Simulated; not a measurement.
# MoO6RhSr2, a composed functional: a self-consistent calculation at fixed positions

Program: an electronic-structure code (development build), plane waves with its own PAW datasets. The cell is a known structure type with other elements put in, then strained and with its atoms displaced. It was generated, and needn't be a real material.

## Input

Lengths are in Å, energies in eV and positions fractional. Keys for the starting density, mixing and convergence are left out.

```yaml
crystal:
  lattice:
    - [-0.022106, 3.939705, 4.086154]
    - [4.001769, -0.031941, 4.095989]
    - [3.931052, 3.878823, 0.038776]
  atoms:
    - { symbol: Mo, position: [0.003757, 0.024832, 0.960881] }
    - { symbol: O, position: [0.741128, 0.223332, 0.259557] }
    - { symbol: O, position: [0.245265, 0.733914, 0.244422] }
    - { symbol: O, position: [0.228758, 0.758709, 0.756722] }
    - { symbol: O, position: [0.763547, 0.241359, 0.74476] }
    - { symbol: O, position: [0.23597, 0.249363, 0.748572] }
    - { symbol: O, position: [0.735931, 0.757322, 0.246059] }
    - { symbol: Rh, position: [0.501225, 0.496838, 0.493047] }
    - { symbol: Sr, position: [0.234644, 0.24933, 0.262901] }
    - { symbol: Sr, position: [0.750545, 0.757227, 0.749269] }
kpoints:
  mp_grid: { grid: [4, 4, 4], shift: [0.0, 0.0, 0.0] }
magnetization:
  spin_polarized: false
scf:
  occupations: { method: fermi_dirac, width: 0.0604 }
  lower_state_search: "off"
hamiltonian:
  pseudopotentials: { kind: paw }
  xc: { exchange: r2scan, correlation: pbe }
basis:
  ecutwfc: 500
```

## Result

- Free energy: -21910.2265 eV per cell, -2191.0226 eV per atom (its zero depends on the PAW datasets)
- Energy extrapolated to zero smearing: -21910.1930 eV per cell
- Valence electrons: 87
- k-points at the start of the run: 36
- Spin: not polarised

Electrons near each atom are the smooth valence density's integral over a sphere (radii in Å: Mo 1.40, O 0.95, Rh 1.40, Sr 1.40). The spheres may overlap, only waves up to 11 Å⁻¹ are summed, and the values aren't ionic charges.

| Atom | Electrons |
|---|---|
| Mo 1 | 13.69 |
| O 2 | 5.76 |
| O 3 | 5.75 |
| O 4 | 5.79 |
| O 5 | 5.86 |
| O 6 | 5.81 |
| O 7 | 5.72 |
| Rh 8 | 16.65 |
| Sr 9 | 8.00 |
| Sr 10 | 7.99 |

Long-wave Fourier components of the smooth valence density, as its integral over the cell times exp(-iG·r), in electrons:

| h k l | d, Å | Re | Im |
|---|---|---|---|
| 0 1 0 | 4.651 | -1.83 | -1.70 |
| 1 0 0 | 4.637 | -1.55 | -0.06 |
| 1 1 1 | 4.599 | -1.94 | 0.08 |
| 0 0 1 | 4.541 | -4.16 | 1.74 |
| 1 1 0 | 4.071 | 20.1 | -0.48 |
| 0 1 1 | 3.976 | 20.2 | 3.44 |
| 1 0 1 | 3.924 | 20.0 | 3.91 |
| 1 2 1 | 2.862 | 17.2 | -0.69 |
| 2 1 1 | 2.836 | 17.1 | 0.77 |
| 1 0 -1 | 2.828 | 16.7 | -4.14 |
| 1 -1 0 | 2.827 | 17.0 | 2.79 |
| 0 1 -1 | 2.815 | 16.1 | -1.98 |
| 1 1 2 | 2.761 | 16.1 | 2.11 |
| 1 2 0 | 2.450 | -3.68 | -2.17 |

This state isn't known to be the ground state.
